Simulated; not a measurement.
# Au2Nd4, r2SCAN: a self-consistent calculation at fixed positions

Program: an electronic-structure code (development build), plane waves with its own PAW datasets. The cell is a known structure type with other elements put in, at an estimated volume. It was generated, and needn't be a real material.

## Input

Lengths are in Å, energies in eV and positions fractional. Keys for the starting density, mixing and convergence are left out.

```yaml
crystal:
  lattice:
    - [3.67269919, 7.34539837, 3.67269919]
    - [3.67269919, 0.0, 3.67269919]
    - [-3.67269919, 0.0, 3.67269919]
  atoms:
    - { symbol: Au, position: [0.0, 0.0, 0.0] }
    - { symbol: Au, position: [0.5, 0.0, 0.5] }
    - { symbol: Nd, position: [0.25, 0.25, 0.0], spin: 3.0 }
    - { symbol: Nd, position: [0.75, 0.25, 0.5], spin: 3.0 }
    - { symbol: Nd, position: [0.25, 0.75, 0.5], spin: 3.0 }
    - { symbol: Nd, position: [0.75, 0.75, 0.0], spin: 3.0 }
kpoints:
  mp_grid: { grid: [3, 4, 4], shift: [0.0, 0.5, 0.0] }
magnetization:
  spin_polarized: true
scf:
  occupations: { method: fermi_dirac }
hamiltonian:
  pseudopotentials: { kind: paw }
  xc: r2scan
basis:
  ecutwfc: 500
```

## Result

- Free energy: -55711.6980 eV per cell, -9285.2830 eV per atom (its zero depends on the PAW datasets)
- Energy extrapolated to zero smearing: -55711.4975 eV per cell
- Valence electrons: 94
- k-points at the start of the run: 24 (the crystal's symmetry wasn't imposed)
- Spin: collinear
- Total spin moment of the cell: about 16.8 μB

Electrons near each atom are the smooth valence density's integral over a sphere (radii in Å: Au 1.40, Nd 1.40). The spheres may overlap, only waves up to 11 Å⁻¹ are summed, and the values aren't ionic charges. The spin moments are the program's own, from other spheres that don't overlap.

| Atom | Electrons | Spin moment, μB |
|---|---|---|
| Au 1 | 17.94 | 0.10 |
| Au 2 | 17.94 | 0.10 |
| Nd 3 | 11.56 | 3.70 |
| Nd 4 | 11.56 | 3.70 |
| Nd 5 | 11.56 | 3.70 |
| Nd 6 | 11.56 | 3.70 |

Long-wave Fourier components of the smooth valence density, as its integral over the cell times exp(-iG·r), in electrons:

| h k l | d, Å | Re | Im |
|---|---|---|---|
| 0 1 0 | 4.241 | 29.6 | 0.00 |
| 1 0 1 | 4.241 | 29.7 | 0.00 |
| 1 0 -1 | 4.241 | 29.7 | 0.00 |
| 2 1 0 | 4.241 | 29.7 | 0.00 |
| 1 1 1 | 3.673 | -5.18 | 0.00 |
| 1 1 -1 | 3.673 | -5.18 | 0.00 |
| 2 0 0 | 3.673 | -5.20 | 0.00 |
| 0 0 2 | 2.597 | 42.1 | 0.00 |
| 2 2 0 | 2.597 | 42.1 | 0.00 |
| 1 -1 1 | 2.597 | 42.1 | 0.00 |
| 1 -1 -1 | 2.597 | 42.1 | 0.00 |
| 3 1 1 | 2.597 | 42.1 | 0.00 |
| 3 1 -1 | 2.597 | 42.1 | 0.00 |
| 1 2 1 | 2.215 | 16.2 | 0.00 |

This state isn't known to be the ground state. An open f shell has many self-consistent states, and a run often ends in a higher one.
